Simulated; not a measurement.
# Lu2Cl2C4H4, revPBE: a self-consistent calculation at fixed positions

Program: an electronic-structure code (development build), plane waves with its own PAW datasets. The cell is a known structure type with other elements put in, at an estimated volume. It was generated, and needn't be a real material.

## Input

Lengths are in Å, energies in eV and positions fractional. Keys for the starting density, mixing and convergence are left out.

```yaml
crystal:
  lattice:
    - [6.174651, 0.0, 0.0]
    - [0.0, 3.508045, 0.0]
    - [-1.683828, 0.0, 6.321182]
  atoms:
    - { symbol: Lu, position: [0.27931, 0.25, 0.10637] }
    - { symbol: Lu, position: [0.72069, 0.75, 0.89363] }
    - { symbol: Cl, position: [0.2271, 0.75, 0.4222] }
    - { symbol: Cl, position: [0.7729, 0.25, 0.5778] }
    - { symbol: C, position: [0.1052, 0.75, 0.906] }
    - { symbol: C, position: [0.8948, 0.25, 0.094] }
    - { symbol: H, position: [0.131, 0.75, 0.7645] }
    - { symbol: H, position: [0.869, 0.25, 0.2355] }
    - { symbol: C, position: [0.5412, 0.75, 0.1582] }
    - { symbol: C, position: [0.4588, 0.25, 0.8418] }
    - { symbol: H, position: [0.6442, 0.75, 0.2996] }
    - { symbol: H, position: [0.3558, 0.25, 0.7004] }
kpoints:
  mp_grid: { grid: [3, 5, 3], shift: [0.0, 0.5, 0.5] }
magnetization:
  spin_polarized: false
scf:
  occupations: { method: fermi_dirac }
  lower_state_search: "off"
hamiltonian:
  pseudopotentials: { kind: paw }
  xc: revpbe
basis:
  ecutwfc: 420
```

## Result

- Free energy: -32709.0711 eV per cell, -2725.7559 eV per atom (its zero depends on the PAW datasets)
- Energy extrapolated to zero smearing: -32708.9360 eV per cell
- Valence electrons: 84
- k-points at the start of the run: 15
- Spin: not polarised

Electrons near each atom are the smooth valence density's integral over a sphere (radii in Å: Lu 1.40, Cl 1.28, C 1.06, H 0.66). The spheres may overlap, only waves up to 11 Å⁻¹ are summed, and the values aren't ionic charges.

| Atom | Electrons |
|---|---|
| Lu 1 | 23.27 |
| Lu 2 | 23.27 |
| Cl 3 | 6.21 |
| Cl 4 | 6.21 |
| C 5 | 3.92 |
| C 6 | 3.92 |
| H 7 | 1.02 |
| H 8 | 1.02 |
| C 9 | 3.91 |
| C 10 | 3.91 |
| H 11 | 1.02 |
| H 12 | 1.02 |

Long-wave Fourier components of the smooth valence density, as its integral over the cell times exp(-iG·r), in electrons:

| h k l | d, Å | Re | Im |
|---|---|---|---|
| 0 0 1 | 6.321 | 34.2 | 0.00 |
| 1 0 0 | 5.967 | -7.55 | 0.00 |
| 1 0 -1 | 5.034 | 18.7 | 0.00 |
| 1 0 1 | 3.870 | -28.5 | 0.00 |
| 0 0 2 | 3.161 | 10.4 | 0.00 |
| 1 0 -2 | 3.148 | 26.4 | 0.00 |
| 0 1 1 | 3.067 | -16.7 | 0.00 |
| 0 1 -1 | 3.067 | 16.7 | 0.00 |
| 1 1 0 | 3.024 | -25.1 | 0.00 |
| 1 -1 0 | 3.024 | 25.1 | 0.00 |
| 2 0 -1 | 3.014 | -23.4 | 0.00 |
| 2 0 0 | 2.983 | -33.8 | 0.00 |
| 1 1 -1 | 2.878 | -26.5 | 0.00 |
| 1 -1 -1 | 2.878 | 26.5 | 0.00 |

This state isn't known to be the ground state.
